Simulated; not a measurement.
# C2O9BrPd2Na2, PBE: a self-consistent calculation at fixed positions

Program: an electronic-structure code (development build), plane waves with its own PAW datasets. The cell is a crystal's, with a point defect. It was generated, and needn't be a real material.

## Input

Lengths are in Å, energies in eV and positions fractional. Keys for the starting density, mixing and convergence are left out.

```yaml
crystal:
  lattice:
    - [4.951885, 0.013095, 0.011691]
    - [0.0288, 11.085331, -0.130829]
    - [0.010516, -0.053507, 4.56967]
  atoms:
    - { symbol: C, position: [0.979284, 0.498819, 0.475378] }
    - { symbol: C, position: [0.497209, 0.99429, 0.52838] }
    - { symbol: O, position: [0.231548, 0.998978, 0.697444] }
    - { symbol: O, position: [0.780751, 0.496051, 0.282051] }
    - { symbol: O, position: [0.741581, 0.016547, 0.720922] }
    - { symbol: O, position: [0.260517, 0.520034, 0.289518] }
    - { symbol: O, position: [0.007287, 0.805797, 0.211163] }
    - { symbol: O, position: [0.491265, 0.301498, 0.748769] }
    - { symbol: O, position: [0.992625, 0.19268, 0.24861] }
    - { symbol: Br, position: [0.473899, 0.703827, 0.723247] }
    - { symbol: O, position: [0.498129, 0.00776, 0.256736] }
    - { symbol: O, position: [0.017078, 0.491285, 0.775761] }
    - { symbol: Pd, position: [0.987036, 0.000802, 0.245434] }
    - { symbol: Pd, position: [0.53446, 0.498956, 0.729529] }
    - { symbol: Na, position: [0.998113, 0.267422, 0.756139] }
    - { symbol: Na, position: [0.517729, 0.745843, 0.255708] }
kpoints:
  mp_grid: { grid: [4, 2, 4], shift: [0.0, 0.0, 0.5] }
magnetization:
  spin_polarized: false
scf:
  occupations: { method: fermi_dirac }
  lower_state_search: "off"
hamiltonian:
  pseudopotentials: { kind: paw }
  xc: pbe
basis:
  ecutwfc: 420
```

## Result

- Free energy: -25290.6149 eV per cell, -1580.6634 eV per atom (its zero depends on the PAW datasets)
- Energy extrapolated to zero smearing: -25290.3023 eV per cell
- Valence electrons: 123
- k-points at the start of the run: 16
- Spin: not polarised

Electrons near each atom are the smooth valence density's integral over a sphere (radii in Å: C 1.06, O 0.95, Br 1.40, Pd 1.40, Na 1.40). The spheres may overlap, only waves up to 11 Å⁻¹ are summed, and the values aren't ionic charges.

| Atom | Electrons |
|---|---|
| C 1 | 4.64 |
| C 2 | 4.80 |
| O 3 | 5.51 |
| O 4 | 5.74 |
| O 5 | 5.51 |
| O 6 | 5.42 |
| O 7 | 5.31 |
| O 8 | 5.29 |
| O 9 | 5.32 |
| Br 10 | 6.30 |
| O 11 | 5.87 |
| O 12 | 5.67 |
| Pd 13 | 16.77 |
| Pd 14 | 17.01 |
| Na 15 | 8.25 |
| Na 16 | 8.65 |

Long-wave Fourier components of the smooth valence density, as its integral over the cell times exp(-iG·r), in electrons:

| h k l | d, Å | Re | Im |
|---|---|---|---|
| 0 1 0 | 11.083 | -0.80 | 0.04 |
| 0 2 0 | 5.542 | 36.6 | -0.20 |
| 1 0 0 | 4.952 | 1.71 | 3.83 |
| 0 0 1 | 4.569 | -10.9 | -0.60 |
| 1 1 0 | 4.530 | 19.7 | -16.0 |
| 1 -1 0 | 4.512 | 16.6 | 13.1 |
| 0 1 -1 | 4.259 | -14.9 | 24.2 |
| 0 1 1 | 4.189 | 17.9 | -24.5 |
| 1 2 0 | 3.702 | 0.65 | 5.26 |
| 0 3 0 | 3.694 | 1.39 | -1.87 |
| 1 -2 0 | 3.683 | 1.09 | 1.57 |
| 0 2 -1 | 3.567 | -6.10 | 1.06 |
| 0 2 1 | 3.485 | -14.5 | 1.83 |
| 1 0 1 | 3.366 | 4.98 | -19.3 |

This state isn't known to be the ground state.
